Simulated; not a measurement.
# Cd6Lu2, PBE: a self-consistent calculation at fixed positions

Program: an electronic-structure code (development build), plane waves with its own PAW datasets. The cell is strained, with displaced atoms. It was generated, and needn't be a real material.

## Input

Lengths are in Å, energies in eV and positions fractional. Keys for the starting density, mixing and convergence are left out.

```yaml
crystal:
  lattice:
    - [3.695838, 5.172908, -0.022095]
    - [3.535341, -5.063947, 0.100344]
    - [-0.052286, 0.055544, -4.704845]
  atoms:
    - { symbol: Cd, position: [0.374156, 0.093587, 0.725768] }
    - { symbol: Cd, position: [0.675252, 0.877189, 0.312903] }
    - { symbol: Cd, position: [0.146787, 0.368042, 0.272628] }
    - { symbol: Cd, position: [0.894812, 0.684182, 0.718798] }
    - { symbol: Lu, position: [0.349616, 0.632076, 0.776766] }
    - { symbol: Lu, position: [0.660001, 0.337762, 0.317599] }
    - { symbol: Cd, position: [0.841526, 0.176146, 0.800629] }
    - { symbol: Cd, position: [0.221796, 0.836481, 0.211641] }
kpoints:
  mp_grid: { grid: [3, 3, 4], shift: [0.0, 0.0, 0.5] }
magnetization:
  spin_polarized: false
scf:
  occupations: { method: fermi_dirac }
  lower_state_search: "off"
hamiltonian:
  pseudopotentials: { kind: paw }
  xc: pbe
basis:
  ecutwfc: 420
```

## Result

- Free energy: -78991.2451 eV per cell, -9873.9056 eV per atom (its zero depends on the PAW datasets)
- Energy extrapolated to zero smearing: -78991.1858 eV per cell
- Valence electrons: 170
- k-points at the start of the run: 18
- Spin: not polarised

Electrons near each atom are the smooth valence density's integral over a sphere (radii in Å: Cd 1.40, Lu 1.40). The spheres may overlap, only waves up to 11 Å⁻¹ are summed, and the values aren't ionic charges.

| Atom | Electrons |
|---|---|
| Cd 1 | 18.95 |
| Cd 2 | 18.89 |
| Cd 3 | 18.88 |
| Cd 4 | 18.84 |
| Lu 5 | 22.99 |
| Lu 6 | 22.96 |
| Cd 7 | 18.88 |
| Cd 8 | 18.97 |

Long-wave Fourier components of the smooth valence density, as its integral over the cell times exp(-iG·r), in electrons:

| h k l | d, Å | Re | Im |
|---|---|---|---|
| 1 0 0 | 5.992 | -7.89 | -1.88 |
| 0 1 0 | 5.818 | -1.06 | 2.48 |
| 1 -1 0 | 5.115 | -26.3 | 4.99 |
| 0 0 1 | 4.703 | -10.5 | 2.18 |
| 0 1 -1 | 3.716 | 12.4 | 2.20 |
| 1 0 -1 | 3.707 | 0.89 | -14.5 |
| 1 0 1 | 3.692 | 11.6 | -10.5 |
| 1 1 0 | 3.614 | 9.53 | 5.81 |
| 0 1 1 | 3.602 | -7.18 | 5.80 |
| 1 -1 1 | 3.505 | -3.50 | 10.6 |
| 1 -1 -1 | 3.421 | -5.68 | 7.59 |
| 2 -1 0 | 3.122 | 10.6 | 10.9 |
| 1 -2 0 | 3.048 | -2.26 | -15.0 |
| 2 0 0 | 2.996 | -39.2 | 11.1 |

This state isn't known to be the ground state.
